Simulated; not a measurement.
# Lu4Si2Ba2, r2SCAN with spin-orbit coupling: a self-consistent calculation at fixed positions

Program: an electronic-structure code (development build), plane waves with its own PAW datasets. The cell is a known structure type with other elements put in, at an estimated volume. It was generated, and needn't be a real material.

## Input

Lengths are in Å, energies in eV and positions fractional. Keys for the starting density, mixing and convergence are left out.

```yaml
crystal:
  lattice:
    - [5.272789, 0.0, 0.0]
    - [0.0, 7.508718, 0.0]
    - [0.0, 0.0, 6.952517]
  atoms:
    - { symbol: Lu, position: [0.0, 0.25, 0.598] }
    - { symbol: Lu, position: [0.0, 0.75, 0.598] }
    - { symbol: Lu, position: [0.5, 0.25, 0.402] }
    - { symbol: Lu, position: [0.5, 0.75, 0.402] }
    - { symbol: Si, position: [0.0, 0.5, 0.302] }
    - { symbol: Si, position: [0.5, 0.0, 0.698] }
    - { symbol: Ba, position: [0.0, 0.0, 0.098] }
    - { symbol: Ba, position: [0.5, 0.5, 0.902] }
kpoints:
  mp_grid: { grid: [4, 3, 3], shift: [0.5, 0.0, 0.0] }
magnetization:
  noncollinear: true
  spin_orbit: true
scf:
  occupations: { method: fermi_dirac, width: 0.028 }
hamiltonian:
  pseudopotentials: { kind: paw_fr }
  xc: r2scan
basis:
  ecutwfc: 500
```

## Result

- Free energy: -72053.8436 eV per cell, -9006.7304 eV per atom (its zero depends on the PAW datasets)
- Energy extrapolated to zero smearing: -72053.8280 eV per cell
- Valence electrons: 128
- k-points at the start of the run: 8
- Spin: spinor wavefunctions, with every site's spin moment under 0.01 μB

Electrons near each atom are the smooth valence density's integral over a sphere (radii in Å: Lu 1.40, Si 1.40, Ba 1.40). The spheres may overlap, only waves up to 11 Å⁻¹ are summed, and the values aren't ionic charges.

| Atom | Electrons |
|---|---|
| Lu 1 | 22.88 |
| Lu 2 | 22.88 |
| Lu 3 | 22.88 |
| Lu 4 | 22.88 |
| Si 5 | 3.10 |
| Si 6 | 3.10 |
| Ba 7 | 7.35 |
| Ba 8 | 7.35 |

Long-wave Fourier components of the smooth valence density, as its integral over the cell times exp(-iG·r), in electrons:

| h k l | d, Å | Re | Im |
|---|---|---|---|
| 0 0 1 | 6.952 | -64.2 | 0.00 |
| 0 1 1 | 5.101 | 0.00 | -2.59 |
| 0 1 -1 | 5.101 | 0.00 | 2.59 |
| 1 1 0 | 4.315 | 6.56 | 0.00 |
| 1 -1 0 | 4.315 | 6.56 | 0.00 |
| 1 0 1 | 4.201 | 0.00 | 35.7 |
| 1 0 -1 | 4.201 | 0.00 | -35.7 |
| 0 2 0 | 3.754 | -63.3 | 0.00 |
| 1 1 1 | 3.666 | 8.60 | 0.00 |
| 1 1 -1 | 3.666 | 8.60 | 0.00 |
| 1 -1 1 | 3.666 | 8.60 | 0.00 |
| 1 -1 -1 | 3.666 | 8.60 | 0.00 |
| 0 0 2 | 3.476 | 25.3 | 0.00 |
| 0 2 1 | 3.304 | 64.8 | 0.00 |

A later search on this cell and these settings reached a lower state, so the state above isn't the ground state.
